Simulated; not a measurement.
# GeCsAg2Se4, a composed functional: a self-consistent calculation at fixed positions

Program: an electronic-structure code (development build), plane waves with its own PAW datasets. The cell is a known structure type with other elements put in, then strained and with its atoms displaced. It was generated, and needn't be a real material.

## Input

Lengths are in Å, energies in eV and positions fractional. Keys for the starting density, mixing and convergence are left out.

```yaml
crystal:
  lattice:
    - [-3.666821, 3.638028, 4.102674]
    - [3.666369, -3.799204, 4.244129]
    - [3.649055, 3.781939, -4.244516]
  atoms:
    - { symbol: Ge, position: [0.508102, 0.478288, 0.01412] }
    - { symbol: Cs, position: [0.017734, 0.025271, 0.98353] }
    - { symbol: Ag, position: [0.676553, 0.219237, 0.483685] }
    - { symbol: Ag, position: [0.338331, 0.76406, 0.513335] }
    - { symbol: Se, position: [0.83369, 0.905404, 0.387457] }
    - { symbol: Se, position: [0.563146, 0.498741, 0.634828] }
    - { symbol: Se, position: [0.143024, 0.558083, 0.040658] }
    - { symbol: Se, position: [0.540301, 0.152523, 0.994742] }
kpoints:
  mp_grid: { grid: [4, 4, 4], shift: [0.0, 0.0, 0.0] }
magnetization:
  spin_polarized: false
scf:
  occupations: { method: fermi_dirac }
  lower_state_search: "off"
hamiltonian:
  pseudopotentials: { kind: paw }
  xc: { exchange: r2scan, correlation: pbesol }
basis:
  ecutwfc: 500
```

## Result

- Free energy: -47167.1345 eV per cell, -5895.8918 eV per atom (its zero depends on the PAW datasets)
- Energy extrapolated to zero smearing: -47167.0750 eV per cell
- Valence electrons: 125
- k-points at the start of the run: 36
- Spin: not polarised

Electrons near each atom are the smooth valence density's integral over a sphere (radii in Å: Ge 1.40, Cs 1.40, Ag 1.40, Se 1.40). The spheres may overlap, only waves up to 11 Å⁻¹ are summed, and the values aren't ionic charges.

| Atom | Electrons |
|---|---|
| Ge 1 | 12.81 |
| Cs 2 | 6.77 |
| Ag 3 | 18.21 |
| Ag 4 | 17.95 |
| Se 5 | 15.01 |
| Se 6 | 15.23 |
| Se 7 | 14.96 |
| Se 8 | 15.15 |

Long-wave Fourier components of the smooth valence density, as its integral over the cell times exp(-iG·r), in electrons:

| h k l | d, Å | Re | Im |
|---|---|---|---|
| 0 1 -1 | 5.651 | -18.5 | -2.44 |
| 1 0 -1 | 5.501 | 4.60 | -5.55 |
| 0 1 0 | 5.500 | -8.59 | -1.09 |
| 1 0 0 | 5.440 | -32.7 | 10.8 |
| 1 -1 0 | 5.220 | -9.76 | -0.27 |
| 0 0 1 | 5.196 | -7.04 | -2.45 |
| 1 1 -1 | 4.171 | -40.4 | 7.22 |
| 1 -1 1 | 3.708 | 13.5 | -3.66 |
| 1 -1 -1 | 3.658 | -2.33 | -10.6 |
| 0 2 -1 | 3.302 | 27.0 | -25.6 |
| 1 1 -2 | 3.296 | 39.4 | 33.3 |
| 2 0 -1 | 3.217 | 25.5 | -31.9 |
| 1 1 0 | 3.210 | 36.5 | 28.6 |
| 1 -2 1 | 3.116 | -8.39 | -26.4 |

This state isn't known to be the ground state.
